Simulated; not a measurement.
# Se3Bi4Cl, PBE: a self-consistent calculation at fixed positions

Program: an electronic-structure code (development build), plane waves with its own PAW datasets. The system is an isolated atom, molecule or cluster in a periodic box.

## Input

Lengths are in Å, energies in eV and positions fractional. Keys for the starting density, mixing and convergence are left out.

```yaml
crystal:
  lattice:
    - [15.021318, 0.0, 0.0]
    - [0.0, 15.072329, 0.0]
    - [0.0, 0.0, 14.376461]
  atoms:
    - { symbol: Se, position: [0.403974488, 0.477461879, 0.658177847], spin: 0.25 }
    - { symbol: Bi, position: [0.421921902, 0.322754059, 0.491592251], spin: 0.25 }
    - { symbol: Bi, position: [0.340745982, 0.597318109, 0.549547964], spin: 0.25 }
    - { symbol: Cl, position: [0.481531726, 0.526053463, 0.441395826], spin: 0.25 }
    - { symbol: Se, position: [0.527002605, 0.335153058, 0.341822153], spin: 0.25 }
    - { symbol: Se, position: [0.642271629, 0.560128477, 0.603199524], spin: 0.25 }
    - { symbol: Bi, position: [0.659254018, 0.404765921, 0.434112353], spin: 0.25 }
    - { symbol: Bi, position: [0.5780774, 0.677245941, 0.49659598], spin: 0.25 }
kpoints:
  mp_grid: { grid: [1, 1, 1], shift: [0.0, 0.0, 0.0] }
magnetization:
  spin_polarized: true
scf:
  occupations: { method: fermi_dirac, width: 0.0186 }
hamiltonian:
  pseudopotentials: { kind: paw }
  xc: pbe
basis:
  ecutwfc: 420
total_charge: 1
```

## Result

- Free energy: -67065.2214 eV per cell, -8383.1527 eV per atom (its zero depends on the PAW datasets)
- Energy extrapolated to zero smearing: -67065.2214 eV per cell
- Valence electrons: 114
- k-points at the start of the run: 1
- Spin: collinear
- Total spin moment of the cell: about 2.0 μB

Electrons near each atom are the smooth valence density's integral over a sphere (radii in Å: Se 1.40, Bi 1.40, Cl 1.28). The spheres may overlap, only waves up to 11 Å⁻¹ are summed, and the values aren't ionic charges. The spin moments are the program's own, from other spheres that don't overlap.

| Atom | Electrons | Spin moment, μB |
|---|---|---|
| Se 1 | 14.79 | 0.02 |
| Bi 2 | 12.62 | 0.22 |
| Bi 3 | 12.67 | 0.08 |
| Cl 4 | 6.14 | 0.03 |
| Se 5 | 14.90 | 0.07 |
| Se 6 | 14.82 | 0.03 |
| Bi 7 | 12.64 | 0.14 |
| Bi 8 | 12.69 | 0.05 |

Long-wave Fourier components of the smooth valence density, as its integral over the cell times exp(-iG·r), in electrons:

| h k l | d, Å | Re | Im |
|---|---|---|---|
| 0 1 0 | 15.072 | -81.3 | -8.69 |
| 1 0 0 | 15.021 | -85.9 | 5.23 |
| 0 0 1 | 14.377 | -91.1 | 4.71 |
| 1 1 0 | 10.640 | 57.5 | 7.03 |
| 1 -1 0 | 10.640 | 61.0 | -13.3 |
| 0 1 1 | 10.403 | 45.5 | -8.55 |
| 0 1 -1 | 10.403 | 82.0 | 13.5 |
| 1 0 1 | 10.386 | 77.5 | -4.93 |
| 1 0 -1 | 10.386 | 57.5 | -5.37 |
| 1 1 1 | 8.552 | -36.9 | 0.24 |
| 1 1 -1 | 8.552 | -50.0 | -0.47 |
| 1 -1 1 | 8.552 | -69.9 | 19.7 |
| 1 -1 -1 | 8.552 | -25.7 | -3.89 |
| 0 2 0 | 7.536 | 17.6 | 4.77 |

This state isn't known to be the ground state.
